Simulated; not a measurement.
# Pb2C2Mg, a composed functional: a self-consistent calculation at fixed positions

Program: an electronic-structure code (development build), plane waves with its own PAW datasets. The cell is a known structure type with other elements put in, at an estimated volume. It was generated, and needn't be a real material.

## Input

Lengths are in Å, energies in eV and positions fractional. Keys for the starting density, mixing and convergence are left out.

```yaml
crystal:
  lattice:
    - [3.894235, 0.0, 0.0]
    - [-1.947117, 3.372509, 0.0]
    - [0.0, 0.0, 6.707954]
  atoms:
    - { symbol: Pb, position: [0.33333, 0.66667, 0.3773] }
    - { symbol: Pb, position: [0.66667, 0.33333, 0.6227] }
    - { symbol: C, position: [0.33333, 0.66667, 0.7346] }
    - { symbol: C, position: [0.66667, 0.33333, 0.2654] }
    - { symbol: Mg, position: [0.0, 0.0, 0.0] }
kpoints:
  mp_grid: { grid: [3, 3, 2], shift: [0, 0, 0] }
magnetization:
  spin_polarized: false
scf:
  occupations: { method: fermi_dirac }
hamiltonian:
  pseudopotentials: { kind: paw }
  xc: { preset: r2scan0, exx: 0.149 }
basis:
  ecutwfc: 500
```

## Result

The hybrid ran on the mesh above. Its free energy and density were then corrected to a 5×5×3 mesh, by adding the change that an r2SCAN run showed between the two meshes.

- Free energy: -26258.6191 eV per cell, -5251.7238 eV per atom (its zero depends on the PAW datasets)
- Valence electrons: 46
- k-points at the start of the run: 6
- Spin: not polarised

Electrons near each atom are the smooth valence density's integral over a sphere (radii in Å: Pb 1.40, C 1.06, Mg 1.40). The spheres may overlap, only waves up to 11 Å⁻¹ are summed, and the values aren't ionic charges.

| Atom | Electrons |
|---|---|
| Pb 1 | 12.37 |
| Pb 2 | 12.37 |
| C 3 | 3.55 |
| C 4 | 3.55 |
| Mg 5 | 8.59 |

Long-wave Fourier components of the smooth valence density, as its integral over the cell times exp(-iG·r), in electrons:

| h k l | d, Å | Re | Im |
|---|---|---|---|
| 0 0 1 | 6.708 | -8.97 | 0.00 |
| 1 -1 0 | 3.373 | -3.71 | 0.00 |
| 1 0 0 | 3.373 | -3.71 | 0.00 |
| 0 1 0 | 3.373 | -3.71 | 0.00 |
| 0 0 2 | 3.354 | 2.49 | 0.00 |
| 1 0 1 | 3.013 | 7.72 | 0.00 |
| 1 0 -1 | 3.013 | 17.6 | 0.00 |
| 1 -1 1 | 3.013 | 17.6 | 0.00 |
| 1 -1 -1 | 3.013 | 7.72 | 0.00 |
| 0 1 1 | 3.013 | 17.6 | 0.00 |
| 0 1 -1 | 3.013 | 7.72 | 0.00 |
| 1 -1 2 | 2.378 | -1.56 | 0.00 |
| 1 -1 -2 | 2.378 | 17.0 | 0.00 |
| 0 1 2 | 2.378 | -1.56 | 0.00 |

This state isn't known to be the ground state.
